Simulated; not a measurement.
# Zn2W2O8, PBE +U: a self-consistent calculation at fixed positions

Program: an electronic-structure code (development build), plane waves with its own PAW datasets. The cell is strained, with displaced atoms. It was generated, and needn't be a real material.

## Input

Lengths are in Å, energies in eV and positions fractional. Keys for the starting density, mixing and convergence are left out.

```yaml
crystal:
  lattice:
    - [4.60454736, 0.03354825, 0.00950331]
    - [0.04089178, 5.51622844, -0.03972199]
    - [-0.04338737, -0.03459976, 4.7902654]
  atoms:
    - { symbol: Zn, position: [0.49993296, 0.69544062, 0.22527481] }
    - { symbol: Zn, position: [0.51367941, 0.32105057, 0.75289768] }
    - { symbol: W, position: [0.00609565, 0.17449627, 0.24059298], spin: 1.0 }
    - { symbol: W, position: [0.00436609, 0.82310423, 0.74829427], spin: 1.0 }
    - { symbol: O, position: [0.24806941, 0.34270917, 0.36847315] }
    - { symbol: O, position: [0.75936906, 0.34530108, 0.11786518] }
    - { symbol: O, position: [0.76613473, 0.64891136, 0.62100332] }
    - { symbol: O, position: [0.25128269, 0.63999783, 0.88950717] }
    - { symbol: O, position: [0.20123519, 0.88795938, 0.4750345] }
    - { symbol: O, position: [0.8010503, 0.88101612, 0.0348619] }
    - { symbol: O, position: [0.80087267, 0.09862445, 0.51933092] }
    - { symbol: O, position: [0.20271346, 0.10592214, 0.98643496] }
kpoints:
  mp_grid: { grid: [4, 3, 4], shift: [0.0, 0.0, 0.0] }
magnetization:
  spin_polarized: true
scf:
  occupations: { method: fermi_dirac }
hamiltonian:
  pseudopotentials: { kind: paw }
  xc: pbe
  hubbard:
    projectors: all-electron-ortho-atomic
    sites: [{ species: W, l: d, u_eff: 0.54 }]
basis:
  ecutwfc: 420
```

## Result

- Free energy: -31936.1956 eV per cell, -2661.3496 eV per atom (its zero depends on the PAW datasets)
- Energy extrapolated to zero smearing: -31936.1956 eV per cell
- Valence electrons: 100
- k-points at the start of the run: 26
- Spin: collinear, with every site's spin moment under 0.01 μB

Electrons near each atom are the smooth valence density's integral over a sphere (radii in Å: Zn 1.40, W 1.40, O 0.95). The spheres may overlap, only waves up to 11 Å⁻¹ are summed, and the values aren't ionic charges.

| Atom | Electrons |
|---|---|
| Zn 1 | 11.40 |
| Zn 2 | 11.20 |
| W 3 | 17.12 |
| W 4 | 16.39 |
| O 5 | 6.12 |
| O 6 | 6.13 |
| O 7 | 6.09 |
| O 8 | 6.01 |
| O 9 | 6.11 |
| O 10 | 6.07 |
| O 11 | 6.04 |
| O 12 | 6.26 |

Long-wave Fourier components of the smooth valence density, as its integral over the cell times exp(-iG·r), in electrons:

| h k l | d, Å | Re | Im |
|---|---|---|---|
| 0 1 0 | 5.515 | 6.14 | 0.72 |
| 0 0 1 | 4.790 | 2.73 | -1.25 |
| 1 0 0 | 4.604 | 7.79 | 0.12 |
| 0 1 -1 | 3.643 | 6.67 | 2.19 |
| 0 1 1 | 3.591 | -8.95 | -1.29 |
| 1 1 0 | 3.560 | 18.8 | -0.46 |
| 1 -1 0 | 3.509 | 18.4 | -0.38 |
| 1 0 -1 | 3.331 | -0.14 | -0.22 |
| 1 0 1 | 3.308 | -2.64 | -0.74 |
| 1 1 -1 | 2.877 | 27.2 | -3.63 |
| 1 1 1 | 2.838 | -26.0 | 0.01 |
| 1 -1 1 | 2.836 | 28.1 | 1.03 |
| 1 -1 -1 | 2.826 | -26.3 | 2.61 |
| 0 2 0 | 2.758 | -21.0 | 0.95 |

This state isn't known to be the ground state.
